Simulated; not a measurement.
# Ba4Sb4Cd2, a composed functional: a self-consistent calculation at fixed positions

Program: an electronic-structure code (development build), plane waves with its own PAW datasets. The cell is a known structure type with other elements put in, then strained and with its atoms displaced. It was generated, and needn't be a real material.

## Input

Lengths are in Å, energies in eV and positions fractional. Keys for the starting density, mixing and convergence are left out.

```yaml
crystal:
  lattice:
    - [0.278835, 0.103735, 7.157445]
    - [7.302737, -3.552172, 3.808238]
    - [7.102884, 3.707381, -3.242011]
  atoms:
    - { symbol: Ba, position: [0.286758, 0.067494, 0.655894] }
    - { symbol: Ba, position: [0.699987, 0.934648, 0.342586] }
    - { symbol: Ba, position: [0.204078, 0.657003, 0.067122] }
    - { symbol: Ba, position: [0.788416, 0.342324, 0.937875] }
    - { symbol: Sb, position: [0.280829, 0.827765, 0.398572] }
    - { symbol: Sb, position: [0.704394, 0.187074, 0.590956] }
    - { symbol: Sb, position: [0.208861, 0.402842, 0.815862] }
    - { symbol: Sb, position: [0.794066, 0.59782, 0.181454] }
    - { symbol: Cd, position: [0.264667, 0.492198, 0.506669] }
    - { symbol: Cd, position: [0.754207, 0.490833, 0.505768] }
kpoints:
  mp_grid: { grid: [4, 3, 3], shift: [0.0, 0.5, 0.0] }
magnetization:
  spin_polarized: false
scf:
  occupations: { method: fermi_dirac }
  lower_state_search: "off"
hamiltonian:
  pseudopotentials: { kind: paw }
  xc: { exchange: { slater: 0.16, pbe: 0.84 }, correlation: pbe }
basis:
  ecutwfc: 420
```

## Result

- Free energy: -65910.0430 eV per cell, -6591.0043 eV per atom (its zero depends on the PAW datasets)
- Energy extrapolated to zero smearing: -65910.0325 eV per cell
- Valence electrons: 140
- k-points at the start of the run: 19
- Spin: not polarised

Electrons near each atom are the smooth valence density's integral over a sphere (radii in Å: Ba 1.40, Sb 1.40, Cd 1.40). The spheres may overlap, only waves up to 11 Å⁻¹ are summed, and the values aren't ionic charges.

| Atom | Electrons |
|---|---|
| Ba 1 | 7.35 |
| Ba 2 | 7.34 |
| Ba 3 | 7.34 |
| Ba 4 | 7.34 |
| Sb 5 | 13.17 |
| Sb 6 | 13.22 |
| Sb 7 | 13.18 |
| Sb 8 | 13.16 |
| Cd 9 | 18.88 |
| Cd 10 | 18.85 |

Long-wave Fourier components of the smooth valence density, as its integral over the cell times exp(-iG·r), in electrons:

| h k l | d, Å | Re | Im |
|---|---|---|---|
| 0 1 1 | 7.185 | 41.0 | 0.53 |
| 0 0 1 | 6.604 | -41.8 | 0.51 |
| 1 1 0 | 6.601 | 1.86 | 0.13 |
| 0 1 0 | 6.499 | -41.1 | -2.52 |
| 1 0 -1 | 6.204 | -0.02 | 0.62 |
| 1 0 0 | 5.197 | -0.48 | -0.34 |
| 1 1 -1 | 5.054 | -1.32 | 0.12 |
| 1 1 1 | 4.360 | -23.5 | -0.08 |
| 1 2 0 | 4.217 | 21.0 | -1.90 |
| 1 2 1 | 4.129 | 1.13 | 0.31 |
| 1 -1 -1 | 4.077 | 21.6 | 0.13 |
| 1 0 -2 | 4.056 | -23.0 | 1.78 |
| 0 1 2 | 4.052 | -30.4 | 0.72 |
| 0 2 1 | 3.979 | -30.7 | -3.41 |

This state isn't known to be the ground state.
